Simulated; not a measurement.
# Nd2Ge6Cr2, PBE: a self-consistent calculation at fixed positions

Program: an electronic-structure code (development build), plane waves with its own PAW datasets. The cell is a slab in vacuum. It was generated, and needn't be a real material.

## Input

Lengths are in Å, energies in eV and positions fractional. Keys for the starting density, mixing and convergence are left out.

```yaml
crystal:
  lattice:
    - [5.877912, 0.0, 0.0]
    - [0.043031, -6.148669, 0.0]
    - [0.0, 0.0, 15.048968]
  atoms:
    - { symbol: Nd, position: [0.74664, 0.651267, 0.018514] }
    - { symbol: Nd, position: [0.25046, 0.132916, 0.136366] }
    - { symbol: Ge, position: [0.221142, 0.905945, 0.32963] }
    - { symbol: Ge, position: [0.755846, 0.903745, 0.183243] }
    - { symbol: Ge, position: [0.248295, 0.622961, 0.126233] }
    - { symbol: Ge, position: [0.733305, 0.354049, 0.199214] }
    - { symbol: Ge, position: [0.228986, 0.312191, 0.326652] }
    - { symbol: Ge, position: [0.763563, 0.12407, 0.036424] }
    - { symbol: Cr, position: [0.983385, 0.612403, 0.255956] }
    - { symbol: Cr, position: [0.467202, 0.623658, 0.260971] }
kpoints:
  mp_grid: { grid: [3, 3, 1], shift: [0.5, 0.0, 0.0] }
magnetization:
  spin_polarized: false
scf:
  occupations: { method: fermi_dirac }
  lower_state_search: "off"
hamiltonian:
  pseudopotentials: { kind: paw }
  xc: pbe
basis:
  ecutwfc: 420
```

## Result

- Free energy: -47181.5676 eV per cell, -4718.1568 eV per atom (its zero depends on the PAW datasets)
- Energy extrapolated to zero smearing: -47180.8021 eV per cell
- Valence electrons: 140
- k-points at the start of the run: 5
- Spin: not polarised

Electrons near each atom are the smooth valence density's integral over a sphere (radii in Å: Nd 1.40, Ge 1.40, Cr 1.40). The spheres may overlap, only waves up to 11 Å⁻¹ are summed, and the values aren't ionic charges.

| Atom | Electrons |
|---|---|
| Nd 1 | 11.51 |
| Nd 2 | 11.49 |
| Ge 3 | 12.86 |
| Ge 4 | 12.95 |
| Ge 5 | 12.98 |
| Ge 6 | 12.95 |
| Ge 7 | 12.83 |
| Ge 8 | 12.85 |
| Cr 9 | 13.43 |
| Cr 10 | 13.35 |

Long-wave Fourier components of the smooth valence density, as its integral over the cell times exp(-iG·r), in electrons:

| h k l | d, Å | Re | Im |
|---|---|---|---|
| 0 0 1 | 15.049 | 40.6 | -102 |
| 0 0 2 | 7.524 | -37.8 | -26.8 |
| 0 1 0 | 6.149 | -9.00 | 10.1 |
| 1 0 0 | 5.878 | 4.19 | -1.13 |
| 0 1 1 | 5.692 | 9.84 | 12.7 |
| 0 1 -1 | 5.692 | -7.89 | -8.93 |
| 1 0 1 | 5.475 | -13.3 | 24.1 |
| 1 0 -1 | 5.475 | 11.8 | 30.3 |
| 0 0 3 | 5.016 | 8.03 | 11.3 |
| 0 1 2 | 4.761 | 15.5 | -9.19 |
| 0 1 -2 | 4.761 | 14.4 | -8.28 |
| 1 0 2 | 4.632 | 20.3 | 20.7 |
| 1 0 -2 | 4.632 | -22.1 | 16.2 |
| 1 1 0 | 4.264 | 3.17 | 2.92 |

This state isn't known to be the ground state.
